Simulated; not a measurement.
# Mn2VGa, PBE with spin-orbit coupling: a self-consistent calculation at fixed positions

Program: an electronic-structure code (development build), plane waves with its own PAW datasets. The cell matches entry 1523348 of the Crystallography Open Database, at 1.042 times its volume per atom.

## Input

Lengths are in Å, energies in eV and positions fractional. Keys for the starting density, mixing and convergence are left out.

```yaml
crystal:
  lattice:
    - [0.0, 3.089272, 3.089272]
    - [3.089272, 0.0, 3.089272]
    - [3.089272, 3.089272, 0.0]
  atoms:
    - { symbol: Mn, position: [0.25, 0.25, 0.25], spin: 4.5, spin_axis: [0.70711, 0.70711, 0.0] }
    - { symbol: Mn, position: [0.75, 0.75, 0.75], spin: 4.5, spin_axis: [0.70711, 0.70711, 0.0] }
    - { symbol: V, position: [0.5, 0.5, 0.5], spin: 2, spin_axis: [0.70711, 0.70711, 0.0] }
    - { symbol: Ga, position: [0.0, 0.0, 0.0] }
kpoints:
  mp_grid: { grid: [5, 5, 5], shift: [0.0, 0.0, 0.0] }
magnetization:
  noncollinear: true
  spin_orbit: true
scf:
  occupations: { method: fermi_dirac }
hamiltonian:
  pseudopotentials: { kind: paw_fr }
  xc: pbe
basis:
  ecutwfc: 420
```

## Result

- Free energy: -14493.9669 eV per cell, -3623.4917 eV per atom (its zero depends on the PAW datasets)
- Energy extrapolated to zero smearing: -14493.9182 eV per cell
- Valence electrons: 56
- k-points at the start of the run: 27
- Spin: spinor wavefunctions
- Total spin moment of the cell: about (2.9, 2.9, 0.0) μB

Electrons near each atom are the smooth valence density's integral over a sphere (radii in Å: Mn 1.40, V 1.40, Ga 1.40). The spheres may overlap, only waves up to 11 Å⁻¹ are summed, and the values aren't ionic charges. The spin moments are the program's own, under a smooth weight round each atom that overlaps its neighbours', so an atom can show some of a neighbour's spin and they needn't add up to the total.

| Atom | Electrons | Spin moment (x, y, z), μB |
|---|---|---|
| Mn 1 | 14.38 | 1.94, 1.94, 0.00 |
| Mn 2 | 14.38 | 1.94, 1.94, 0.00 |
| V 3 | 12.16 | -1.07, -1.07, 0.00 |
| Ga 4 | 12.25 | 0.00, 0.00, 0.00 |

Long-wave Fourier components of the smooth valence density, as the integral over the cell of the density times exp(-iG·r), in electrons:

| h k l | d, Å | Re | Im |
|---|---|---|---|
| 0 1 0 | 3.567 | 0.58 | 0.00 |
| 1 0 0 | 3.567 | 0.58 | 0.00 |
| 0 0 1 | 3.567 | 0.58 | 0.00 |
| 1 1 1 | 3.567 | 0.58 | 0.00 |
| 0 1 1 | 3.089 | -3.42 | 0.00 |
| 1 0 1 | 3.089 | -3.42 | 0.00 |
| 1 1 0 | 3.089 | -3.42 | 0.00 |
| 1 -1 0 | 2.184 | 29.9 | 0.00 |
| 0 1 -1 | 2.184 | 29.9 | 0.00 |
| 1 0 -1 | 2.184 | 29.9 | 0.00 |
| 1 2 1 | 2.184 | 29.9 | 0.00 |
| 2 1 1 | 2.184 | 29.9 | 0.00 |
| 1 1 2 | 2.184 | 29.9 | 0.00 |
| 1 -1 1 | 1.863 | 1.33 | 0.00 |

This state isn't known to be the ground state.
